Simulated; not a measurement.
# V2F6K2, PBE +U: a self-consistent calculation at fixed positions

Program: an electronic-structure code (development build), plane waves with its own PAW datasets. The cell matches entry 4344527 of the Crystallography Open Database, at 1.017 times its volume per atom.

## Input

Lengths are in Å, energies in eV and positions fractional. Keys for the starting density, mixing and convergence are left out.

```yaml
crystal:
  lattice:
    - [4.1539888, 0.0, 0.0]
    - [0.0, 4.1539888, 0.0]
    - [0.0, 0.0, 8.3079776]
  atoms:
    - { symbol: V, position: [0.5, 0.5, 0.25], spin: 2.0 }
    - { symbol: V, position: [0.5, 0.5, 0.75], spin: -2.0 }
    - { symbol: F, position: [0.5, 0.5, 0.0] }
    - { symbol: F, position: [0.5, 0.5, 0.5] }
    - { symbol: F, position: [0.0, 0.5, 0.25] }
    - { symbol: F, position: [0.0, 0.5, 0.75] }
    - { symbol: F, position: [0.5, 0.0, 0.25] }
    - { symbol: F, position: [0.5, 0.0, 0.75] }
    - { symbol: K, position: [0.0, 0.0, 0.0] }
    - { symbol: K, position: [0.0, 0.0, 0.5] }
kpoints:
  mp_grid: { grid: [4, 4, 2], shift: [0.0, 0.0, 0.5] }
magnetization:
  spin_polarized: true
scf:
  occupations: { method: fermi_dirac, width: 0.0203 }
hamiltonian:
  pseudopotentials: { kind: paw }
  xc: pbe
  hubbard:
    projectors: all-electron-ortho-atomic
    sites: [{ species: V, l: d, u: 5.74, j: 0.5 }]
basis:
  ecutwfc: 420
```

## Result

- Free energy: -13758.0951 eV per cell, -1375.8095 eV per atom (its zero depends on the PAW datasets)
- Energy extrapolated to zero smearing: -13758.0951 eV per cell
- Valence electrons: 86
- k-points at the start of the run: 6
- Spin: collinear
- Total spin moment of the cell: about 0.0 μB

Electrons near each atom are the smooth valence density's integral over a sphere (radii in Å: V 1.40, F 0.96, K 1.40). The spheres may overlap, only waves up to 11 Å⁻¹ are summed, and the values aren't ionic charges. The spin moments are the program's own, from other spheres that don't overlap.

| Atom | Electrons | Spin moment, μB |
|---|---|---|
| V 1 | 12.26 | 2.26 |
| V 2 | 12.26 | -2.26 |
| F 3 | 6.75 | 0.00 |
| F 4 | 6.75 | 0.00 |
| F 5 | 6.75 | 0.02 |
| F 6 | 6.75 | -0.02 |
| F 7 | 6.75 | 0.02 |
| F 8 | 6.75 | -0.02 |
| K 9 | 7.83 | 0.00 |
| K 10 | 7.83 | 0.00 |

Long-wave Fourier components of the smooth valence density, as its integral over the cell times exp(-iG·r), in electrons:

| h k l | d, Å | Re | Im |
|---|---|---|---|
| 0 0 2 | 4.154 | -19.7 | 0.00 |
| 0 1 0 | 4.154 | -19.7 | 0.00 |
| 1 0 0 | 4.154 | -19.7 | 0.00 |
| 0 1 2 | 2.937 | 15.4 | 0.00 |
| 0 1 -2 | 2.937 | 15.4 | 0.00 |
| 1 0 2 | 2.937 | 15.4 | 0.00 |
| 1 0 -2 | 2.937 | 15.4 | 0.00 |
| 1 1 0 | 2.937 | 15.4 | 0.00 |
| 1 -1 0 | 2.937 | 15.4 | 0.00 |
| 1 1 2 | 2.398 | 22.3 | 0.00 |
| 1 1 -2 | 2.398 | 22.3 | 0.00 |
| 1 -1 2 | 2.398 | 22.3 | 0.00 |
| 1 -1 -2 | 2.398 | 22.3 | 0.00 |
| 0 0 4 | 2.077 | 43.5 | 0.00 |

This state isn't known to be the ground state.
